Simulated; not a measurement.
# Cs2Co2Si6, a composed functional: a self-consistent calculation at fixed positions

Program: an electronic-structure code (development build), plane waves with its own PAW datasets. The cell is a known structure type with other elements put in, at an estimated volume. It was generated, and needn't be a real material.

## Input

Lengths are in Å, energies in eV and positions fractional. Keys for the starting density, mixing and convergence are left out.

```yaml
crystal:
  lattice:
    - [6.602383, 0.0, 0.0]
    - [-3.301192, 5.717833, 0.0]
    - [0.0, 0.0, 5.529412]
  atoms:
    - { symbol: Cs, position: [0.3333, 0.6667, 0.75] }
    - { symbol: Cs, position: [0.6666, 0.3333, 0.25] }
    - { symbol: Co, position: [0.0, 0.0, 0.0] }
    - { symbol: Co, position: [0.0, 0.0, 0.5] }
    - { symbol: Si, position: [0.1545, 0.8455, 0.25] }
    - { symbol: Si, position: [0.309, 0.1545, 0.75] }
    - { symbol: Si, position: [0.1545, 0.309, 0.25] }
    - { symbol: Si, position: [0.8455, 0.1545, 0.75] }
    - { symbol: Si, position: [0.691, 0.8455, 0.25] }
    - { symbol: Si, position: [0.8455, 0.691, 0.75] }
kpoints:
  mp_grid: { grid: [2, 2, 2], shift: [0, 0, 0] }
magnetization:
  spin_polarized: false
scf:
  occupations: { method: fermi_dirac, width: 0.0729 }
hamiltonian:
  pseudopotentials: { kind: paw }
  xc:
    exchange: hjs_pbesol
    correlation: pbesol
    exx: { coeff: 0.244, omega: 0.289 }
basis:
  ecutwfc: 420
```

## Result

The hybrid ran on the mesh above. Its free energy and density were then corrected to a 3×3×3 mesh, by adding the change that a PBEsol run showed between the two meshes.

- Free energy: -25177.9787 eV per cell, -2517.7979 eV per atom (its zero depends on the PAW datasets)
- Valence electrons: 76
- k-points at the start of the run: 6
- Spin: not polarised

Electrons near each atom are the smooth valence density's integral over a sphere (radii in Å: Cs 1.40, Co 1.39, Si 1.40). The spheres may overlap, only waves up to 11 Å⁻¹ are summed, and the values aren't ionic charges.

| Atom | Electrons |
|---|---|
| Cs 1 | 6.74 |
| Cs 2 | 6.74 |
| Co 3 | 17.65 |
| Co 4 | 17.65 |
| Si 5 | 3.19 |
| Si 6 | 3.19 |
| Si 7 | 3.19 |
| Si 8 | 3.19 |
| Si 9 | 3.19 |
| Si 10 | 3.19 |

Long-wave Fourier components of the smooth valence density, as its integral over the cell times exp(-iG·r), in electrons:

| h k l | d, Å | Re | Im |
|---|---|---|---|
| 0 1 0 | 5.718 | 28.9 | 0.00 |
| 1 0 0 | 5.718 | 28.9 | 0.00 |
| 1 -1 0 | 5.718 | 28.9 | 0.00 |
| 0 1 1 | 3.975 | -5.19 | 0.00 |
| 0 1 -1 | 3.975 | 5.19 | 0.00 |
| 1 0 1 | 3.975 | 5.19 | 0.00 |
| 1 0 -1 | 3.975 | -5.19 | 0.00 |
| 1 -1 1 | 3.975 | -5.19 | 0.00 |
| 1 -1 -1 | 3.975 | 5.19 | 0.00 |
| 1 1 0 | 3.301 | 31.3 | 0.00 |
| 1 -2 0 | 3.301 | 31.3 | 0.00 |
| 2 -1 0 | 3.301 | 31.3 | 0.00 |
| 0 2 0 | 2.859 | 19.5 | 0.00 |
| 2 0 0 | 2.859 | 19.5 | 0.00 |

This state isn't known to be the ground state.
